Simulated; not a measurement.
# B2Sc, r2SCAN: a self-consistent calculation at fixed positions

Program: an electronic-structure code (development build), plane waves with its own PAW datasets. The cell is a known structure type with other elements put in, at an estimated volume. It was generated, and needn't be a real material.

## Input

Lengths are in Å, energies in eV and positions fractional. Keys for the starting density, mixing and convergence are left out.

```yaml
crystal:
  lattice:
    - [3.063847, 0.0, 0.0]
    - [-1.531924, 2.65337, 0.0]
    - [0.0, 0.0, 3.560637]
  atoms:
    - { symbol: B, position: [0.3333, 0.6667, 0.5] }
    - { symbol: B, position: [0.6666, 0.3333, 0.5] }
    - { symbol: Sc, position: [0.0, 0.0, 0.0] }
kpoints:
  mp_grid: { grid: [7, 7, 5], shift: [0.0, 0.0, 0.5] }
magnetization:
  spin_polarized: false
scf:
  occupations: { method: fermi_dirac }
  lower_state_search: "off"
hamiltonian:
  pseudopotentials: { kind: paw }
  xc: r2scan
basis:
  ecutwfc: 500
```

## Result

- Free energy: -2456.3716 eV per cell, -818.7905 eV per atom (its zero depends on the PAW datasets)
- Energy extrapolated to zero smearing: -2456.3559 eV per cell
- Valence electrons: 17
- k-points at the start of the run: 48
- Spin: not polarised

Electrons near each atom are the smooth valence density's integral over a sphere (radii in Å: B 1.15, Sc 1.40). The spheres may overlap, only waves up to 11 Å⁻¹ are summed, and the values aren't ionic charges.

| Atom | Electrons |
|---|---|
| B 1 | 3.33 |
| B 2 | 3.33 |
| Sc 3 | 9.96 |

Long-wave Fourier components of the smooth valence density, as its integral over the cell times exp(-iG·r), in electrons:

| h k l | d, Å | Re | Im |
|---|---|---|---|
| 0 0 1 | 3.561 | 3.67 | 0.00 |
| 0 1 0 | 2.653 | 4.47 | 0.00 |
| 1 0 0 | 2.653 | 4.47 | 0.00 |
| 1 -1 0 | 2.653 | 4.47 | 0.00 |
| 0 1 1 | 2.128 | 5.10 | 0.00 |
| 0 1 -1 | 2.128 | 5.10 | 0.00 |
| 1 0 1 | 2.128 | 5.10 | 0.00 |
| 1 0 -1 | 2.128 | 5.10 | 0.00 |
| 1 -1 1 | 2.128 | 5.10 | 0.00 |
| 1 -1 -1 | 2.128 | 5.10 | 0.00 |
| 0 0 2 | 1.780 | 3.92 | 0.00 |
| 1 1 0 | 1.532 | 2.55 | 0.00 |
| 1 -2 0 | 1.532 | 2.55 | 0.00 |
| 2 -1 0 | 1.532 | 2.55 | 0.00 |

This state isn't known to be the ground state.
